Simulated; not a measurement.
# Mg4Br7, PBE: a self-consistent calculation at fixed positions

Program: an electronic-structure code (development build), plane waves with its own PAW datasets. The cell is a crystal's, with a point defect. It was generated, and needn't be a real material.

## Input

Lengths are in Å, energies in eV and positions fractional. Keys for the starting density, mixing and convergence are left out.

```yaml
crystal:
  lattice:
    - [5.600775, 3.250727, 0.021171]
    - [-3.74014, 6.512349, 0.022608]
    - [0.008106, 0.026126, 6.167204]
  atoms:
    - { symbol: Mg, position: [0.029522, 0.008993, 0.977424] }
    - { symbol: Mg, position: [0.998905, 0.493194, 0.986191] }
    - { symbol: Mg, position: [0.497041, 0.21892, 0.996037] }
    - { symbol: Mg, position: [0.512341, 0.734708, 0.982258] }
    - { symbol: Br, position: [0.178157, 0.255877, 0.249478] }
    - { symbol: Br, position: [0.169149, 0.759183, 0.246958] }
    - { symbol: Br, position: [0.687081, 0.991764, 0.263728] }
    - { symbol: Br, position: [0.666639, 0.505696, 0.24409] }
    - { symbol: Br, position: [0.334975, 0.986632, 0.749194] }
    - { symbol: Br, position: [0.345694, 0.501082, 0.766019] }
    - { symbol: Br, position: [0.839245, 0.753748, 0.762375] }
kpoints:
  mp_grid: { grid: [3, 3, 3], shift: [0.0, 0.0, 0.5] }
magnetization:
  spin_polarized: false
scf:
  occupations: { method: fermi_dirac }
  lower_state_search: "off"
hamiltonian:
  pseudopotentials: { kind: paw }
  xc: pbe
basis:
  ecutwfc: 420
```

## Result

- Free energy: -27190.9172 eV per cell, -2471.9016 eV per atom (its zero depends on the PAW datasets)
- Energy extrapolated to zero smearing: -27190.8644 eV per cell
- Valence electrons: 89
- k-points at the start of the run: 14
- Spin: not polarised

Electrons near each atom are the smooth valence density's integral over a sphere (radii in Å: Mg 1.40, Br 1.40). The spheres may overlap, only waves up to 11 Å⁻¹ are summed, and the values aren't ionic charges.

| Atom | Electrons |
|---|---|
| Mg 1 | 8.97 |
| Mg 2 | 8.89 |
| Mg 3 | 8.89 |
| Mg 4 | 9.09 |
| Br 5 | 6.14 |
| Br 6 | 6.14 |
| Br 7 | 6.10 |
| Br 8 | 6.14 |
| Br 9 | 6.19 |
| Br 10 | 6.18 |
| Br 11 | 6.18 |

Long-wave Fourier components of the smooth valence density, as its integral over the cell times exp(-iG·r), in electrons:

| h k l | d, Å | Re | Im |
|---|---|---|---|
| 0 1 0 | 7.510 | 1.12 | 6.41 |
| 1 0 0 | 6.476 | -3.04 | -5.77 |
| 0 0 1 | 6.167 | 36.0 | -2.71 |
| 1 1 0 | 4.915 | -5.18 | 0.03 |
| 1 -1 0 | 4.893 | 5.30 | -3.11 |
| 0 1 1 | 4.780 | -5.90 | 0.15 |
| 0 1 -1 | 4.752 | 5.17 | -0.66 |
| 1 0 1 | 4.480 | 4.02 | -3.35 |
| 1 0 -1 | 4.451 | -4.22 | 0.61 |
| 1 1 1 | 3.860 | -2.23 | -4.87 |
| 1 -1 1 | 3.835 | 2.15 | 1.96 |
| 1 -1 -1 | 3.831 | -0.98 | -4.06 |
| 1 1 -1 | 3.827 | -0.79 | 0.30 |
| 0 2 0 | 3.755 | 4.54 | -2.98 |

This state isn't known to be the ground state.
